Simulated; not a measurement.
# Sc2Ge2C6, PBE: a self-consistent calculation at fixed positions

Program: an electronic-structure code (development build), plane waves with its own PAW datasets. The cell is a known structure type with other elements put in, at an estimated volume. It was generated, and needn't be a real material.

## Input

Lengths are in Å, energies in eV and positions fractional. Keys for the starting density, mixing and convergence are left out.

```yaml
crystal:
  lattice:
    - [5.203284, 0.0, 0.0]
    - [-2.601642, 4.506182, 0.0]
    - [-2.601642, 1.502061, 4.954129]
  atoms:
    - { symbol: Sc, position: [0.36388, 0.63612, 0.09164] }
    - { symbol: Sc, position: [0.63612, 0.36388, 0.90836] }
    - { symbol: Ge, position: [0.15687, 0.84313, 0.47061] }
    - { symbol: Ge, position: [0.84313, 0.15687, 0.52939] }
    - { symbol: C, position: [0.5599, 0.796, 0.7221] }
    - { symbol: C, position: [0.204, 0.0418, 0.7221] }
    - { symbol: C, position: [0.9582, 0.4401, 0.7221] }
    - { symbol: C, position: [0.4401, 0.204, 0.2779] }
    - { symbol: C, position: [0.796, 0.9582, 0.2779] }
    - { symbol: C, position: [0.0418, 0.5599, 0.2779] }
kpoints:
  mp_grid: { grid: [4, 4, 4], shift: [0.0, 0.0, 0.5] }
magnetization:
  spin_polarized: false
scf:
  occupations: { method: fermi_dirac }
  lower_state_search: "off"
hamiltonian:
  pseudopotentials: { kind: paw }
  xc: pbe
basis:
  ecutwfc: 420
```

## Result

- Free energy: -14350.3666 eV per cell, -1435.0367 eV per atom (its zero depends on the PAW datasets)
- Energy extrapolated to zero smearing: -14350.2301 eV per cell
- Valence electrons: 74
- k-points at the start of the run: 12
- Spin: not polarised

Electrons near each atom are the smooth valence density's integral over a sphere (radii in Å: Sc 1.40, Ge 1.40, C 1.06). The spheres may overlap, only waves up to 11 Å⁻¹ are summed, and the values aren't ionic charges.

| Atom | Electrons |
|---|---|
| Sc 1 | 10.00 |
| Sc 2 | 10.00 |
| Ge 3 | 14.30 |
| Ge 4 | 14.30 |
| C 5 | 3.69 |
| C 6 | 3.69 |
| C 7 | 3.69 |
| C 8 | 3.69 |
| C 9 | 3.69 |
| C 10 | 3.69 |

Long-wave Fourier components of the smooth valence density, as its integral over the cell times exp(-iG·r), in electrons:

| h k l | d, Å | Re | Im |
|---|---|---|---|
| 0 0 1 | 4.954 | -12.2 | 0.00 |
| 1 0 0 | 4.312 | 3.87 | 0.00 |
| 1 -1 -1 | 4.312 | 3.87 | 0.00 |
| 0 1 0 | 4.312 | 3.87 | 0.00 |
| 0 1 1 | 3.853 | -12.8 | 0.00 |
| 1 0 -1 | 3.853 | -12.8 | 0.00 |
| 1 -1 0 | 3.853 | -12.8 | 0.00 |
| 0 1 -1 | 2.867 | -23.6 | 0.00 |
| 1 0 1 | 2.867 | -23.6 | 0.00 |
| 1 -1 -2 | 2.867 | -23.6 | 0.00 |
| 1 1 0 | 2.602 | 23.3 | 0.00 |
| 1 -2 -1 | 2.602 | 23.3 | 0.00 |
| 2 -1 -1 | 2.602 | 23.3 | 0.00 |
| 0 1 2 | 2.481 | 7.47 | 0.00 |

This state isn't known to be the ground state.
